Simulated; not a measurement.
# NC2H4, r2SCAN: a self-consistent calculation at fixed positions

Program: an electronic-structure code (development build), plane waves with its own PAW datasets. The system is an isolated atom, molecule or cluster in a periodic box.

## Input

Lengths are in Å, energies in eV and positions fractional. Keys for the starting density, mixing and convergence are left out.

```yaml
crystal:
  lattice:
    - [10.134218, 0.0, 0.0]
    - [0.0, 11.035964, 0.0]
    - [0.0, 0.0, 11.104624]
  atoms:
    - { symbol: "N", position: [0.598320517, 0.551097861, 0.455557785], spin: 0.0 }
    - { symbol: C, position: [0.492834047, 0.471100949, 0.486802322], spin: 0.0 }
    - { symbol: C, position: [0.482381794, 0.436344194, 0.598776075], spin: 1.0 }
    - { symbol: H, position: [0.574217084, 0.589167858, 0.371472847], spin: 0.0 }
    - { symbol: H, position: [0.598034761, 0.621701961, 0.513172038], spin: 0.0 }
    - { symbol: H, position: [0.422780025, 0.443549092, 0.425986351], spin: 0.0 }
    - { symbol: H, position: [0.401679483, 0.378298039, 0.628527153], spin: 0.0 }
kpoints:
  mp_grid: { grid: [1, 1, 1], shift: [0.0, 0.0, 0.0] }
magnetization:
  spin_polarized: true
scf:
  occupations: { method: gaussian, width: 0.0773 }
hamiltonian:
  pseudopotentials: { kind: paw }
  xc: r2scan
basis:
  ecutwfc: 500
```

## Result

- Free energy: -949.1506 eV per cell, -135.5929 eV per atom (its zero depends on the PAW datasets)
- Energy extrapolated to zero smearing: -949.1506 eV per cell
- Valence electrons: 17
- k-points at the start of the run: 1
- Spin: collinear
- Total spin moment of the cell: about 1.0 μB

Electrons near each atom are the smooth valence density's integral over a sphere (radii in Å: N 1.02, C 1.06, H 0.66). The spheres may overlap, only waves up to 11 Å⁻¹ are summed, and the values aren't ionic charges. The spin moments are the program's own, from other spheres that don't overlap.

| Atom | Electrons | Spin moment, μB |
|---|---|---|
| N 1 | 5.48 | 0.01 |
| C 2 | 4.87 | -0.02 |
| C 3 | 4.25 | 0.20 |
| H 4 | 0.91 | 0.00 |
| H 5 | 0.98 | 0.00 |
| H 6 | 0.95 | 0.02 |
| H 7 | 0.86 | 0.02 |

Long-wave Fourier components of the smooth valence density, as its integral over the cell times exp(-iG·r), in electrons:

| h k l | d, Å | Re | Im |
|---|---|---|---|
| 0 0 1 | 11.105 | -14.8 | 0.32 |
| 0 1 0 | 11.036 | -15.1 | -0.58 |
| 1 0 0 | 10.134 | -14.7 | 2.29 |
| 0 1 1 | 7.828 | 15.0 | 0.13 |
| 0 1 -1 | 7.828 | 11.4 | 0.34 |
| 1 0 1 | 7.486 | 14.3 | -2.78 |
| 1 0 -1 | 7.486 | 11.3 | -1.75 |
| 1 1 0 | 7.464 | 11.1 | -1.26 |
| 1 -1 0 | 7.464 | 15.1 | -2.91 |
| 1 1 1 | 6.195 | -12.5 | 1.95 |
| 1 1 -1 | 6.195 | -6.90 | 1.13 |
| 1 -1 1 | 6.195 | -12.8 | 2.75 |
| 1 -1 -1 | 6.195 | -13.5 | 2.33 |
| 0 0 2 | 5.552 | 9.62 | 0.22 |

This state isn't known to be the ground state.
